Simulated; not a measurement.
# Bi4O10Ge2, LDA: a self-consistent calculation at fixed positions

Program: an electronic-structure code (development build), plane waves with its own PAW datasets. The cell is a slab in vacuum. It was generated, and needn't be a real material.

## Input

Lengths are in Å, energies in eV and positions fractional. Keys for the starting density, mixing and convergence are left out.

```yaml
crystal:
  lattice:
    - [8.088309, 0.0, 0.0]
    - [0.012456, 5.253325, 0.0]
    - [0.0, 0.0, 21.18758682]
  atoms:
    - { symbol: Bi, position: [0.283677, 0.752515, 0.44182493] }
    - { symbol: Bi, position: [0.556994, 0.240123, 0.50283441] }
    - { symbol: Bi, position: [0.491565, 0.725216, 0.59957497] }
    - { symbol: Bi, position: [0.184802, 0.255577, 0.58115556] }
    - { symbol: O, position: [0.888975, 0.447533, 0.4879099] }
    - { symbol: O, position: [0.971881, 0.965447, 0.43778978] }
    - { symbol: O, position: [0.182448, 0.340294, 0.41367771] }
    - { symbol: O, position: [0.66652, 0.84728, 0.51615726] }
    - { symbol: O, position: [0.618866, 0.336655, 0.59472844] }
    - { symbol: O, position: [0.053587, 0.81305, 0.56812974] }
    - { symbol: Ge, position: [0.881391, 0.770374, 0.51024182] }
    - { symbol: Ge, position: [0.980574, 0.254951, 0.42306897] }
    - { symbol: O, position: [0.389179, 0.559061, 0.5323939] }
    - { symbol: O, position: [0.45376, 0.99844, 0.40767575] }
    - { symbol: O, position: [0.505308, 0.488561, 0.40042503] }
    - { symbol: O, position: [0.373644, 0.036881, 0.52610103] }
kpoints:
  mp_grid: { grid: [3, 4, 1], shift: [0.5, 0.0, 0.0] }
magnetization:
  spin_polarized: false
scf:
  occupations: { method: fermi_dirac }
hamiltonian:
  pseudopotentials: { kind: paw }
  xc: lda
basis:
  ecutwfc: 420
efield:
  axis: 3
  dipole_correction: true
```

## Result

- Free energy: -62310.2591 eV per cell, -3894.3912 eV per atom (its zero depends on the PAW datasets)
- Energy extrapolated to zero smearing: -62310.1014 eV per cell
- Valence electrons: 148
- k-points at the start of the run: 7
- Spin: not polarised

Electrons near each atom are the smooth valence density's integral over a sphere (radii in Å: Bi 1.40, O 0.95, Ge 1.40). The spheres may overlap, only waves up to 11 Å⁻¹ are summed, and the values aren't ionic charges.

| Atom | Electrons |
|---|---|
| Bi 1 | 12.79 |
| Bi 2 | 13.20 |
| Bi 3 | 13.06 |
| Bi 4 | 12.62 |
| O 5 | 5.71 |
| O 6 | 5.88 |
| O 7 | 5.62 |
| O 8 | 5.66 |
| O 9 | 5.56 |
| O 10 | 5.50 |
| Ge 11 | 14.09 |
| Ge 12 | 15.00 |
| O 13 | 5.81 |
| O 14 | 5.46 |
| O 15 | 5.27 |
| O 16 | 5.77 |

Long-wave Fourier components of the smooth valence density, as its integral over the cell times exp(-iG·r), in electrons:

| h k l | d, Å | Re | Im |
|---|---|---|---|
| 0 0 1 | 21.188 | -134 | 1.20 |
| 0 0 2 | 10.594 | 96.7 | -1.14 |
| 1 0 0 | 8.088 | -10.2 | -13.7 |
| 1 0 1 | 7.556 | 6.16 | 1.98 |
| 1 0 -1 | 7.556 | 9.41 | 19.4 |
| 0 0 3 | 7.062 | -49.7 | -0.25 |
| 1 0 2 | 6.429 | 0.87 | 12.1 |
| 1 0 -2 | 6.429 | -4.90 | -17.4 |
| 1 0 3 | 5.320 | -6.84 | -24.5 |
| 1 0 -3 | 5.320 | 0.01 | 8.84 |
| 0 0 4 | 5.297 | 7.80 | 1.65 |
| 0 1 0 | 5.253 | -0.36 | -0.45 |
| 0 1 1 | 5.099 | -5.81 | -1.95 |
| 0 1 -1 | 5.099 | 4.71 | 1.03 |

This state isn't known to be the ground state.
